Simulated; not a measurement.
# SnLiMgPd, r2SCAN: a self-consistent calculation at fixed positions

Program: an electronic-structure code (development build), plane waves with its own PAW datasets. The cell is strained, with displaced atoms. It was generated, and needn't be a real material.

## Input

Lengths are in Å, energies in eV and positions fractional. Keys for the starting density, mixing and convergence are left out.

```yaml
crystal:
  lattice:
    - [0.057237, 3.28225, 3.27418]
    - [3.326747, 0.024111, 3.307307]
    - [3.30786, 3.29649, 0.042997]
  atoms:
    - { symbol: Sn, position: [0.932776, 0.974221, 0.11955] }
    - { symbol: Li, position: [0.728905, 0.766415, 0.806214] }
    - { symbol: Mg, position: [0.466995, 0.539096, 0.466611] }
    - { symbol: Pd, position: [0.304386, 0.12215, 0.242618] }
kpoints:
  mp_grid: { grid: [5, 5, 5], shift: [0.0, 0.5, 0.0] }
magnetization:
  spin_polarized: false
scf:
  occupations: { method: fermi_dirac }
  lower_state_search: "off"
hamiltonian:
  pseudopotentials: { kind: paw }
  xc: r2scan
basis:
  ecutwfc: 500
```

## Result

- Free energy: -15156.6743 eV per cell, -3789.1686 eV per atom (its zero depends on the PAW datasets)
- Energy extrapolated to zero smearing: -15156.6562 eV per cell
- Valence electrons: 45
- k-points at the start of the run: 63
- Spin: not polarised

Electrons near each atom are the smooth valence density's integral over a sphere (radii in Å: Sn 1.40, Li 1.40, Mg 1.40, Pd 1.40). The spheres may overlap, only waves up to 11 Å⁻¹ are summed, and the values aren't ionic charges.

| Atom | Electrons |
|---|---|
| Sn 1 | 12.48 |
| Li 2 | 2.92 |
| Mg 3 | 9.24 |
| Pd 4 | 17.60 |

Long-wave Fourier components of the smooth valence density, as the integral over the cell of the density times exp(-iG·r), in electrons:

| h k l | d, Å | Re | Im |
|---|---|---|---|
| 1 1 1 | 3.833 | -5.44 | 7.04 |
| 0 1 0 | 3.796 | 12.2 | -3.83 |
| 0 0 1 | 3.767 | 0.86 | -19.9 |
| 1 0 0 | 3.745 | -3.64 | -8.36 |
| 0 1 1 | 3.288 | 4.73 | -13.7 |
| 1 0 1 | 3.277 | 1.16 | 4.26 |
| 1 1 0 | 3.269 | 1.53 | -1.09 |
| 1 2 1 | 2.345 | 16.3 | 7.60 |
| 1 1 2 | 2.335 | 18.6 | 1.15 |
| 2 1 1 | 2.317 | 22.2 | 5.05 |
| 0 1 -1 | 2.311 | 17.4 | 8.73 |
| 1 -1 0 | 2.308 | 16.7 | -3.43 |
| 1 0 -1 | 2.292 | 18.2 | 3.02 |
| 1 2 2 | 2.001 | 6.32 | -4.79 |

This state isn't known to be the ground state.
